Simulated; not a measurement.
# Fe2O4Ag2Au, PBE: a self-consistent calculation at fixed positions

Program: an electronic-structure code (development build), plane waves with its own PAW datasets. The cell is a crystal's, with a point defect. It was generated, and needn't be a real material.

## Input

Lengths are in Å, energies in eV and positions fractional. Keys for the starting density, mixing and convergence are left out.

```yaml
crystal:
  lattice:
    - [1.624938, 2.746924, -0.006878]
    - [-1.637208, 2.754009, -0.0026]
    - [-0.017448, -0.022317, 13.326355]
  atoms:
    - { symbol: Fe, position: [0.014357, 0.955822, 0.000827] }
    - { symbol: Fe, position: [0.988302, 0.988815, 0.506446] }
    - { symbol: O, position: [0.330284, 0.353294, 0.076688] }
    - { symbol: O, position: [0.666566, 0.671633, 0.587752] }
    - { symbol: O, position: [0.326414, 0.329379, 0.407158] }
    - { symbol: O, position: [0.664139, 0.681296, 0.916387] }
    - { symbol: Ag, position: [0.295154, 0.396485, 0.25225] }
    - { symbol: Ag, position: [0.69222, 0.646615, 0.749116] }
    - { symbol: Au, position: [0.365764, 0.312607, 0.60032] }
kpoints:
  mp_grid: { grid: [6, 6, 2], shift: [0.0, 0.5, 0.0] }
magnetization:
  spin_polarized: false
scf:
  occupations: { method: fermi_dirac }
  lower_state_search: "off"
hamiltonian:
  pseudopotentials: { kind: paw }
  xc: pbe
basis:
  ecutwfc: 420
```

## Result

- Free energy: -39544.6479 eV per cell, -4393.8498 eV per atom (its zero depends on the PAW datasets)
- Energy extrapolated to zero smearing: -39544.4537 eV per cell
- Valence electrons: 113
- k-points at the start of the run: 36
- Spin: not polarised

Electrons near each atom are the smooth valence density's integral over a sphere (radii in Å: Fe 1.40, O 0.95, Ag 1.40, Au 1.40). The spheres may overlap, only waves up to 11 Å⁻¹ are summed, and the values aren't ionic charges.

| Atom | Electrons |
|---|---|
| Fe 1 | 15.48 |
| Fe 2 | 16.57 |
| O 3 | 5.50 |
| O 4 | 6.13 |
| O 5 | 5.49 |
| O 6 | 5.49 |
| Ag 7 | 17.92 |
| Ag 8 | 18.16 |
| Au 9 | 19.54 |

Long-wave Fourier components of the smooth valence density, as its integral over the cell times exp(-iG·r), in electrons:

| h k l | d, Å | Re | Im |
|---|---|---|---|
| 0 0 1 | 13.326 | -14.9 | 11.5 |
| 0 0 2 | 6.663 | 10.8 | -16.7 |
| 0 0 3 | 4.442 | 7.65 | 15.5 |
| 0 0 4 | 3.332 | 30.5 | -10.6 |
| 0 1 0 | 2.811 | -7.84 | -3.69 |
| 1 0 0 | 2.800 | -1.28 | -8.84 |
| 0 1 1 | 2.751 | -15.4 | 11.2 |
| 0 1 -1 | 2.751 | 20.5 | 9.97 |
| 1 1 0 | 2.750 | -2.31 | 14.6 |
| 1 0 -1 | 2.743 | 30.3 | 9.52 |
| 1 0 1 | 2.738 | -19.5 | -0.14 |
| 1 1 -1 | 2.696 | -18.2 | -2.29 |
| 1 1 1 | 2.692 | 25.9 | -11.3 |
| 0 0 5 | 2.665 | 10.3 | 1.82 |

This state isn't known to be the ground state.
